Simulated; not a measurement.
# Sn2K2Sb2, RPBE: a self-consistent calculation at fixed positions

Program: an electronic-structure code (development build), plane waves with its own PAW datasets. The cell is a crystal's, with a point defect. It was generated, and needn't be a real material.

## Input

Lengths are in Å, energies in eV and positions fractional. Keys for the starting density, mixing and convergence are left out.

```yaml
crystal:
  lattice:
    - [2.185616, 3.80217, 0.011644]
    - [-2.197832, 3.809223, 0.008958]
    - [0.008114, 0.035934, 13.380383]
  atoms:
    - { symbol: Sn, position: [0.358137, 0.361229, 0.715246] }
    - { symbol: K, position: [0.704968, 0.693394, 0.229837] }
    - { symbol: K, position: [0.941749, 0.061146, 0.993586] }
    - { symbol: Sn, position: [0.958874, 0.066561, 0.484191] }
    - { symbol: Sb, position: [0.276897, 0.385141, 0.392965] }
    - { symbol: Sb, position: [0.682272, 0.656791, 0.871428] }
kpoints:
  mp_grid: { grid: [5, 5, 2], shift: [0.0, 0.5, 0.5] }
magnetization:
  spin_polarized: false
scf:
  occupations: { method: fermi_dirac }
  lower_state_search: "off"
hamiltonian:
  pseudopotentials: { kind: paw }
  xc: rpbe
basis:
  ecutwfc: 420
```

## Result

- Free energy: -28135.2219 eV per cell, -4689.2037 eV per atom (its zero depends on the PAW datasets)
- Energy extrapolated to zero smearing: -28135.1879 eV per cell
- Valence electrons: 76
- k-points at the start of the run: 25
- Spin: not polarised

Electrons near each atom are the smooth valence density's integral over a sphere (radii in Å: Sn 1.40, K 1.40, Sb 1.40). The spheres may overlap, only waves up to 11 Å⁻¹ are summed, and the values aren't ionic charges.

| Atom | Electrons |
|---|---|
| Sn 1 | 11.96 |
| K 2 | 7.88 |
| K 3 | 7.97 |
| Sn 4 | 12.24 |
| Sb 5 | 13.25 |
| Sb 6 | 13.11 |

Long-wave Fourier components of the smooth valence density, as its integral over the cell times exp(-iG·r), in electrons:

| h k l | d, Å | Re | Im |
|---|---|---|---|
| 0 0 1 | 13.380 | -8.02 | 5.21 |
| 0 0 2 | 6.690 | 3.51 | 22.4 |
| 0 0 3 | 4.460 | -3.15 | -7.08 |
| 1 1 0 | 3.806 | -2.27 | 4.34 |
| 0 1 0 | 3.804 | -7.66 | -6.15 |
| 1 0 0 | 3.793 | 1.11 | 2.06 |
| 1 1 1 | 3.666 | -4.02 | -12.3 |
| 0 1 1 | 3.660 | 1.69 | 11.5 |
| 0 1 -1 | 3.657 | -1.76 | 18.9 |
| 1 1 -1 | 3.655 | -2.44 | -15.7 |
| 1 0 1 | 3.653 | -4.48 | 9.68 |
| 1 0 -1 | 3.646 | -3.89 | 23.2 |
| 0 0 4 | 3.345 | 5.81 | 17.0 |
| 1 1 2 | 3.316 | 22.1 | -10.1 |

This state isn't known to be the ground state.
